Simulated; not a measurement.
# Cs4Sn2S10, LDA: a self-consistent calculation at fixed positions

Program: an electronic-structure code (development build), plane waves with its own PAW datasets. The cell is a known structure type with other elements put in, at an estimated volume. It was generated, and needn't be a real material.

## Input

Lengths are in Å, energies in eV and positions fractional. Keys for the starting density, mixing and convergence are left out.

```yaml
crystal:
  lattice:
    - [8.187327, 0.0, 0.0]
    - [0.0, 11.931408, 0.0]
    - [0.0, 0.0, 4.037539]
  atoms:
    - { symbol: Cs, position: [0.46598, 0.17285, 0.5] }
    - { symbol: Cs, position: [0.53402, 0.82715, 0.5] }
    - { symbol: Cs, position: [0.96598, 0.32715, 0.5] }
    - { symbol: Cs, position: [0.03402, 0.67285, 0.5] }
    - { symbol: Sn, position: [0.0, 0.0, 0.0] }
    - { symbol: Sn, position: [0.5, 0.5, 0.0] }
    - { symbol: S, position: [0.82826, 0.09314, 0.5] }
    - { symbol: S, position: [0.17174, 0.90686, 0.5] }
    - { symbol: S, position: [0.32826, 0.40686, 0.5] }
    - { symbol: S, position: [0.67174, 0.59314, 0.5] }
    - { symbol: S, position: [0.17306, 0.1951, 0.0] }
    - { symbol: S, position: [0.82694, 0.8049, 0.0] }
    - { symbol: S, position: [0.67306, 0.3049, 0.0] }
    - { symbol: S, position: [0.32694, 0.6951, 0.0] }
    - { symbol: S, position: [0.5, 0.0, 0.0] }
    - { symbol: S, position: [0.0, 0.5, 0.0] }
kpoints:
  mp_grid: { grid: [3, 2, 5], shift: [0.5, 0.0, 0.0] }
magnetization:
  spin_polarized: false
scf:
  occupations: { method: fermi_dirac }
  lower_state_search: "off"
hamiltonian:
  pseudopotentials: { kind: paw }
  xc: lda
basis:
  ecutwfc: 420
```

## Result

- Free energy: -42472.7562 eV per cell, -2654.5473 eV per atom (its zero depends on the PAW datasets)
- Energy extrapolated to zero smearing: -42472.4789 eV per cell
- Valence electrons: 124
- k-points at the start of the run: 12
- Spin: not polarised

Electrons near each atom are the smooth valence density's integral over a sphere (radii in Å: Cs 1.40, Sn 1.40, S 1.32). The spheres may overlap, only waves up to 11 Å⁻¹ are summed, and the values aren't ionic charges.

| Atom | Electrons |
|---|---|
| Cs 1 | 6.76 |
| Cs 2 | 6.76 |
| Cs 3 | 6.76 |
| Cs 4 | 6.76 |
| Sn 5 | 12.06 |
| Sn 6 | 12.06 |
| S 7 | 5.10 |
| S 8 | 5.10 |
| S 9 | 5.10 |
| S 10 | 5.10 |
| S 11 | 5.08 |
| S 12 | 5.08 |
| S 13 | 5.08 |
| S 14 | 5.08 |
| S 15 | 5.04 |
| S 16 | 5.04 |

Long-wave Fourier components of the smooth valence density, as its integral over the cell times exp(-iG·r), in electrons:

| h k l | d, Å | Re | Im |
|---|---|---|---|
| 1 1 0 | 6.751 | 12.5 | 0.00 |
| 1 -1 0 | 6.751 | 12.5 | 0.00 |
| 0 2 0 | 5.966 | 10.8 | 0.00 |
| 1 2 0 | 4.822 | 0.23 | 0.00 |
| 1 -2 0 | 4.822 | -0.23 | 0.00 |
| 2 0 0 | 4.094 | 27.9 | 0.00 |
| 0 0 1 | 4.037 | 8.32 | 0.00 |
| 2 1 0 | 3.872 | 1.90 | 0.00 |
| 2 -1 0 | 3.872 | -1.90 | 0.00 |
| 1 3 0 | 3.577 | 20.9 | 0.00 |
| 1 -3 0 | 3.577 | 20.9 | 0.00 |
| 1 1 1 | 3.465 | 15.5 | 0.00 |
| 1 1 -1 | 3.465 | 15.5 | 0.00 |
| 1 -1 1 | 3.465 | 15.5 | 0.00 |

This state isn't known to be the ground state.
